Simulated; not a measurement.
# Ge8Li8, r2SCAN: a self-consistent calculation at fixed positions

Program: an electronic-structure code (development build), plane waves with its own PAW datasets. The cell is a crystal's, with a point defect. It was generated, and needn't be a real material.

## Input

Lengths are in Å, energies in eV and positions fractional. Keys for the starting density, mixing and convergence are left out.

```yaml
crystal:
  lattice:
    - [-0.082019, -0.013422, 5.787161]
    - [4.930165, -5.266168, 2.835681]
    - [4.877762, 5.131747, -2.974137]
  atoms:
    - { symbol: Ge, position: [0.562173, 0.155782, 0.061999] }
    - { symbol: Ge, position: [0.223673, 0.441958, 0.162446] }
    - { symbol: Ge, position: [0.163116, 0.339738, 0.437695] }
    - { symbol: Ge, position: [0.007793, 0.048512, 0.342848] }
    - { symbol: Ge, position: [0.443378, 0.837684, 0.948102] }
    - { symbol: Ge, position: [0.791267, 0.554733, 0.843557] }
    - { symbol: Li, position: [0.850922, 0.662353, 0.557655] }
    - { symbol: Ge, position: [0.004165, 0.944903, 0.661033] }
    - { symbol: Li, position: [0.945778, 0.1943, 0.949782] }
    - { symbol: Li, position: [0.662274, 0.536819, 0.192728] }
    - { symbol: Li, position: [0.692003, 0.305596, 0.534816] }
    - { symbol: Li, position: [0.502183, 0.9579, 0.30112] }
    - { symbol: Li, position: [0.046807, 0.80246, 0.045594] }
    - { symbol: Li, position: [0.341837, 0.452607, 0.798516] }
    - { symbol: Ge, position: [0.306249, 0.693312, 0.45171] }
    - { symbol: Li, position: [0.504373, 0.044911, 0.702488] }
kpoints:
  mp_grid: { grid: [4, 3, 3], shift: [0.0, 0.5, 0.0] }
magnetization:
  spin_polarized: false
scf:
  occupations: { method: fermi_dirac, width: 0.0428 }
  lower_state_search: "off"
hamiltonian:
  pseudopotentials: { kind: paw }
  xc: r2scan
basis:
  ecutwfc: 500
```

## Result

- Free energy: -36067.2510 eV per cell, -2254.2032 eV per atom (its zero depends on the PAW datasets)
- Energy extrapolated to zero smearing: -36067.2379 eV per cell
- Valence electrons: 136
- k-points at the start of the run: 19
- Spin: not polarised

Electrons near each atom are the smooth valence density's integral over a sphere (radii in Å: Ge 1.40, Li 1.40). The spheres may overlap, only waves up to 11 Å⁻¹ are summed, and the values aren't ionic charges.

| Atom | Electrons |
|---|---|
| Ge 1 | 12.92 |
| Ge 2 | 12.95 |
| Ge 3 | 12.93 |
| Ge 4 | 12.91 |
| Ge 5 | 12.89 |
| Ge 6 | 12.84 |
| Li 7 | 2.77 |
| Ge 8 | 12.86 |
| Li 9 | 2.62 |
| Li 10 | 2.56 |
| Li 11 | 2.58 |
| Li 12 | 2.61 |
| Li 13 | 2.67 |
| Li 14 | 2.57 |
| Ge 15 | 12.73 |
| Li 16 | 2.58 |

Long-wave Fourier components of the smooth valence density, as the integral over the cell of the density times exp(-iG·r), in electrons:

| h k l | d, Å | Re | Im |
|---|---|---|---|
| 0 1 0 | 7.224 | 2.23 | 1.29 |
| 0 0 1 | 7.034 | -0.05 | -7.92 |
| 0 1 -1 | 5.191 | 16.0 | -3.44 |
| 1 1 -1 | 5.065 | -33.7 | -1.18 |
| 1 0 -1 | 5.045 | -6.46 | 16.7 |
| 1 0 0 | 5.043 | 6.66 | -17.9 |
| 1 1 0 | 4.922 | 4.70 | 0.80 |
| 0 1 1 | 4.901 | -19.2 | 2.03 |
| 1 -1 0 | 3.635 | 0.92 | 12.4 |
| 0 2 0 | 3.612 | 12.9 | 3.01 |
| 1 2 -1 | 3.603 | 17.5 | -13.1 |
| 1 1 -2 | 3.601 | -37.5 | -0.01 |
| 1 -1 -1 | 3.583 | -42.1 | -11.9 |
| 1 0 -2 | 3.543 | -18.0 | -13.9 |

This state isn't known to be the ground state.
